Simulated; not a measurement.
# O3LaVGa3P3, a composed functional: a self-consistent calculation at fixed positions

Program: an electronic-structure code (development build), plane waves with its own PAW datasets. The cell is a stack of two films. It was generated, and needn't be a real material.

## Input

Lengths are in Å, energies in eV and positions fractional. Keys for the starting density, mixing and convergence are left out.

```yaml
crystal:
  lattice:
    - [3.789167, 0.002911, 0.004265]
    - [-0.002911, -3.837737, 0.005698]
    - [0.01391, -0.018586, 12.471347]
  atoms:
    - { symbol: O, position: [0.285339, 0.838429, 0.072187] }
    - { symbol: O, position: [0.8089, 0.792186, 0.226579] }
    - { symbol: O, position: [0.78785, 0.355336, 0.082509] }
    - { symbol: La, position: [0.306512, 0.321272, 0.234814] }
    - { symbol: V, position: [0.809236, 0.802516, 0.081918] }
    - { symbol: Ga, position: [0.685061, 0.565008, 0.379908] }
    - { symbol: Ga, position: [0.158403, 0.044226, 0.591854] }
    - { symbol: Ga, position: [0.69511, 0.555441, 0.80592] }
    - { symbol: P, position: [0.677503, 0.074426, 0.48529] }
    - { symbol: P, position: [0.189572, 0.546648, 0.695906] }
    - { symbol: P, position: [0.694782, 0.070335, 0.904948] }
kpoints:
  mp_grid: { grid: [5, 5, 2], shift: [0.0, 0.5, 0.0] }
magnetization:
  spin_polarized: false
scf:
  occupations: { method: fermi_dirac }
  lower_state_search: "off"
hamiltonian:
  pseudopotentials: { kind: paw }
  xc:
    exchange: { pbe: { weight: 1.0, kappa: 0.767, mu: 0.2577 } }
    correlation: pbe
basis:
  ecutwfc: 420
```

## Result

- Free energy: -24607.1214 eV per cell, -2237.0110 eV per atom (its zero depends on the PAW datasets)
- Energy extrapolated to zero smearing: -24607.0297 eV per cell
- Valence electrons: 96
- k-points at the start of the run: 26
- Spin: not polarised

Electrons near each atom are the smooth valence density's integral over a sphere (radii in Å: O 0.95, La 1.40, V 1.40, Ga 1.40, P 1.39). The spheres may overlap, only waves up to 11 Å⁻¹ are summed, and the values aren't ionic charges.

| Atom | Electrons |
|---|---|
| O 1 | 5.70 |
| O 2 | 5.75 |
| O 3 | 5.75 |
| La 4 | 8.35 |
| V 5 | 13.94 |
| Ga 6 | 12.51 |
| Ga 7 | 12.44 |
| Ga 8 | 12.47 |
| P 9 | 4.75 |
| P 10 | 4.71 |
| P 11 | 4.51 |

Long-wave Fourier components of the smooth valence density, as its integral over the cell times exp(-iG·r), in electrons:

| h k l | d, Å | Re | Im |
|---|---|---|---|
| 0 0 1 | 12.471 | 5.42 | -10.9 |
| 0 0 2 | 6.236 | -2.53 | -11.7 |
| 0 0 3 | 4.157 | -4.23 | -11.9 |
| 0 1 0 | 3.838 | -5.43 | 12.2 |
| 1 0 0 | 3.789 | 0.37 | 20.9 |
| 0 1 1 | 3.671 | 3.20 | 10.4 |
| 0 1 -1 | 3.665 | -6.71 | 7.40 |
| 1 0 1 | 3.628 | 7.65 | 12.9 |
| 1 0 -1 | 3.623 | -6.89 | 10.2 |
| 0 1 2 | 3.273 | 17.2 | -21.7 |
| 0 1 -2 | 3.264 | 15.7 | 20.7 |
| 1 0 2 | 3.241 | -13.4 | -16.7 |
| 1 0 -2 | 3.235 | 21.4 | 13.1 |
| 0 0 4 | 3.118 | -12.6 | -22.7 |

This state isn't known to be the ground state.
